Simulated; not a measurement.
# Y2H10Gd2O6, PBE: a self-consistent calculation at fixed positions

Program: an electronic-structure code (development build), plane waves with its own PAW datasets. The cell is a stack of two films. It was generated, and needn't be a real material.

## Input

Lengths are in Å, energies in eV and positions fractional. Keys for the starting density, mixing and convergence are left out.

```yaml
crystal:
  lattice:
    - [3.527851, 0.026361, 0.046773]
    - [0.041624, 5.63175, -0.113585]
    - [0.127989, -0.196841, 9.652212]
  atoms:
    - { symbol: "Y", position: [0.378899, 0.558414, 0.084841] }
    - { symbol: "Y", position: [0.849741, 0.050592, 0.256445] }
    - { symbol: H, position: [0.863096, 0.814224, 0.090871] }
    - { symbol: H, position: [0.369871, 0.288778, 0.258208] }
    - { symbol: H, position: [0.867584, 0.295449, 0.091102] }
    - { symbol: H, position: [0.356584, 0.80943, 0.244831] }
    - { symbol: Gd, position: [0.06035, 0.092237, 0.873269] }
    - { symbol: Gd, position: [0.585613, 0.572439, 0.671074] }
    - { symbol: O, position: [0.076743, 0.727246, 0.526446] }
    - { symbol: O, position: [0.58559, 0.326698, 0.876803] }
    - { symbol: O, position: [0.041595, 0.685909, 0.8451] }
    - { symbol: O, position: [0.553445, 0.42898, 0.426583] }
    - { symbol: O, position: [0.072843, 0.327527, 0.667775] }
    - { symbol: O, position: [0.546591, 0.96686, 0.716513] }
    - { symbol: H, position: [0.084592, 0.873734, 0.534376] }
    - { symbol: H, position: [0.601267, 0.912248, 0.382825] }
    - { symbol: H, position: [0.090336, 0.614014, 0.926607] }
    - { symbol: H, position: [0.566396, 0.276465, 0.430737] }
    - { symbol: H, position: [0.066098, 0.234261, 0.570885] }
    - { symbol: H, position: [0.586895, 0.057634, 0.620731] }
kpoints:
  mp_grid: { grid: [5, 3, 2], shift: [0.5, 0.5, 0.0] }
magnetization:
  spin_polarized: false
scf:
  occupations: { method: fermi_dirac }
  lower_state_search: "off"
hamiltonian:
  pseudopotentials: { kind: paw }
  xc: pbe
basis:
  ecutwfc: 420
```

## Result

- Free energy: -29915.6955 eV per cell, -1495.7848 eV per atom (its zero depends on the PAW datasets)
- Energy extrapolated to zero smearing: -29914.9324 eV per cell
- Valence electrons: 104
- k-points at the start of the run: 16
- Spin: not polarised

Electrons near each atom are the smooth valence density's integral over a sphere (radii in Å: Y 1.40, H 0.66, Gd 1.40, O 0.95). The spheres may overlap, only waves up to 11 Å⁻¹ are summed, and the values aren't ionic charges.

| Atom | Electrons |
|---|---|
| Y 1 | 8.93 |
| Y 2 | 9.11 |
| H 3 | 0.70 |
| H 4 | 0.66 |
| H 5 | 0.68 |
| H 6 | 0.69 |
| Gd 7 | 16.05 |
| Gd 8 | 15.95 |
| O 9 | 5.93 |
| O 10 | 5.70 |
| O 11 | 5.91 |
| O 12 | 5.84 |
| O 13 | 5.83 |
| O 14 | 5.79 |
| H 15 | 1.53 |
| H 16 | 0.72 |
| H 17 | 1.26 |
| H 18 | 1.42 |
| H 19 | 0.86 |
| H 20 | 0.81 |

Long-wave Fourier components of the smooth valence density, as its integral over the cell times exp(-iG·r), in electrons:

| h k l | d, Å | Re | Im |
|---|---|---|---|
| 0 0 1 | 9.644 | 2.65 | 27.4 |
| 0 1 0 | 5.628 | -6.97 | -2.03 |
| 0 1 -1 | 4.949 | 8.68 | -1.42 |
| 0 0 2 | 4.822 | -12.1 | 1.17 |
| 0 1 1 | 4.776 | 7.72 | -11.8 |
| 0 1 -2 | 3.738 | -22.4 | -13.7 |
| 0 1 2 | 3.590 | 3.43 | 19.7 |
| 1 0 0 | 3.527 | -0.24 | 2.42 |
| 1 0 1 | 3.341 | 9.84 | -4.35 |
| 1 0 -1 | 3.284 | 6.98 | -8.26 |
| 0 0 3 | 3.215 | -2.03 | 5.39 |
| 1 1 0 | 3.010 | 21.4 | -1.77 |
| 1 -1 0 | 2.967 | 16.7 | 2.62 |
| 1 0 2 | 2.884 | 4.39 | 4.42 |

This state isn't known to be the ground state.
